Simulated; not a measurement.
# Ba2Cu2Bi2, a composed functional: a self-consistent calculation at fixed positions

Program: an electronic-structure code (development build), plane waves with its own PAW datasets. The cell is a crystal's, with a point defect. It was generated, and needn't be a real material.

## Input

Lengths are in Å, energies in eV and positions fractional. Keys for the starting density, mixing and convergence are left out.

```yaml
crystal:
  lattice:
    - [4.935241, -0.059948, 0.026552]
    - [-2.519537, 4.106785, -0.031029]
    - [0.053026, -0.040938, 9.498551]
  atoms:
    - { symbol: Ba, position: [0.295773, 0.638333, 0.748278] }
    - { symbol: Cu, position: [0.677497, 0.334099, 0.231829] }
    - { symbol: Bi, position: [0.368309, 0.665956, 0.268845] }
    - { symbol: Bi, position: [0.632832, 0.306752, 0.745367] }
    - { symbol: Ba, position: [0.980485, 0.031714, 0.982708] }
    - { symbol: Cu, position: [0.988536, 0.96299, 0.496725] }
kpoints:
  mp_grid: { grid: [3, 3, 1], shift: [0, 0, 0] }
magnetization:
  spin_polarized: false
scf:
  occupations: { method: gaussian, width: 0.0613 }
hamiltonian:
  pseudopotentials: { kind: paw }
  xc:
    exchange: pbe
    correlation: pbe
    exx: { coeff: 0.185, omega: 0.206 }
basis:
  ecutwfc: 420
```

## Result

The hybrid ran on the mesh above. Its free energy and density were then corrected to a 4×5×2 mesh, by adding the change that a PBE run showed between the two meshes.

- Free energy: -49950.6847 eV per cell, -8325.1141 eV per atom (its zero depends on the PAW datasets)
- Valence electrons: 88
- k-points at the start of the run: 5
- Spin: not polarised

Electrons near each atom are the smooth valence density's integral over a sphere (radii in Å: Ba 1.40, Cu 1.40, Bi 1.40). The spheres may overlap, only waves up to 11 Å⁻¹ are summed, and the values aren't ionic charges.

| Atom | Electrons |
|---|---|
| Ba 1 | 7.72 |
| Cu 2 | 18.27 |
| Bi 3 | 12.81 |
| Bi 4 | 13.29 |
| Ba 5 | 7.39 |
| Cu 6 | 17.95 |

Long-wave Fourier components of the smooth valence density, as the integral over the cell of the density times exp(-iG·r), in electrons:

| h k l | d, Å | Re | Im |
|---|---|---|---|
| 0 0 1 | 9.498 | -9.84 | -8.89 |
| 0 0 2 | 4.749 | -22.5 | -0.04 |
| 1 -1 0 | 4.268 | 1.27 | -9.40 |
| 1 0 0 | 4.175 | -1.28 | 11.6 |
| 0 1 0 | 4.076 | 0.57 | -8.28 |
| 1 -1 1 | 3.913 | -10.9 | 6.33 |
| 1 -1 -1 | 3.873 | -12.4 | -2.96 |
| 1 0 1 | 3.829 | -6.64 | 7.62 |
| 1 0 -1 | 3.816 | -15.3 | -4.02 |
| 0 1 -1 | 3.757 | -11.5 | -13.5 |
| 0 1 1 | 3.734 | -10.7 | -0.41 |
| 1 -1 2 | 3.196 | 29.6 | 10.3 |
| 0 0 3 | 3.166 | -12.9 | 9.73 |
| 1 -1 -2 | 3.153 | 39.6 | 4.47 |

This state isn't known to be the ground state.
